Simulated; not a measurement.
# Nb2S2C, r2SCAN: a self-consistent calculation at fixed positions

Program: an electronic-structure code (development build), plane waves with its own PAW datasets. The cell is strained, with displaced atoms. It was generated, and needn't be a real material.

## Input

Lengths are in Å, energies in eV and positions fractional. Keys for the starting density, mixing and convergence are left out.

```yaml
crystal:
  lattice:
    - [1.672781, 2.916197, 0.016037]
    - [-1.681254, 2.921089, 0.013152]
    - [0.010306, -1.90207, 8.628596]
  atoms:
    - { symbol: Nb, position: [0.367151, 0.403724, 0.126821] }
    - { symbol: Nb, position: [0.578369, 0.618438, 0.864722] }
    - { symbol: S, position: [0.219456, 0.249918, 0.688908] }
    - { symbol: S, position: [0.79444, 0.792243, 0.296292] }
    - { symbol: C, position: [0.993412, 0.981625, 0.00315] }
kpoints:
  mp_grid: { grid: [6, 6, 2], shift: [0.0, 0.0, 0.0] }
magnetization:
  spin_polarized: false
scf:
  occupations: { method: fermi_dirac, width: 0.1332 }
  lower_state_search: "off"
hamiltonian:
  pseudopotentials: { kind: paw }
  xc: r2scan
basis:
  ecutwfc: 500
```

## Result

- Free energy: -11195.1009 eV per cell, -2239.0202 eV per atom (its zero depends on the PAW datasets)
- Energy extrapolated to zero smearing: -11195.0623 eV per cell
- Valence electrons: 42
- k-points at the start of the run: 40
- Spin: not polarised

Electrons near each atom are the smooth valence density's integral over a sphere (radii in Å: Nb 1.40, S 1.32, C 1.06). The spheres may overlap, only waves up to 11 Å⁻¹ are summed, and the values aren't ionic charges.

| Atom | Electrons |
|---|---|
| Nb 1 | 11.71 |
| Nb 2 | 11.56 |
| S 3 | 5.48 |
| S 4 | 5.54 |
| C 5 | 4.01 |

Long-wave Fourier components of the smooth valence density, as the integral over the cell of the density times exp(-iG·r), in electrons:

| h k l | d, Å | Re | Im |
|---|---|---|---|
| 0 0 1 | 8.638 | 16.2 | 0.18 |
| 0 0 2 | 4.319 | -4.46 | -0.78 |
| 1 1 -1 | 2.897 | -5.04 | -0.09 |
| 0 1 0 | 2.895 | -7.17 | 0.90 |
| 1 0 0 | 2.889 | -6.58 | -1.70 |
| 0 0 3 | 2.879 | -3.68 | -0.38 |
| 1 1 0 | 2.853 | 0.76 | 1.50 |
| 0 1 -1 | 2.839 | -3.32 | 1.23 |
| 1 0 -1 | 2.830 | -3.53 | 0.41 |
| 0 1 1 | 2.659 | -5.69 | 0.38 |
| 1 0 1 | 2.657 | -5.63 | -2.25 |
| 1 1 -2 | 2.651 | -5.56 | -1.22 |
| 1 1 1 | 2.554 | 13.9 | 1.25 |
| 0 1 -2 | 2.535 | 11.1 | -1.02 |

This state isn't known to be the ground state.
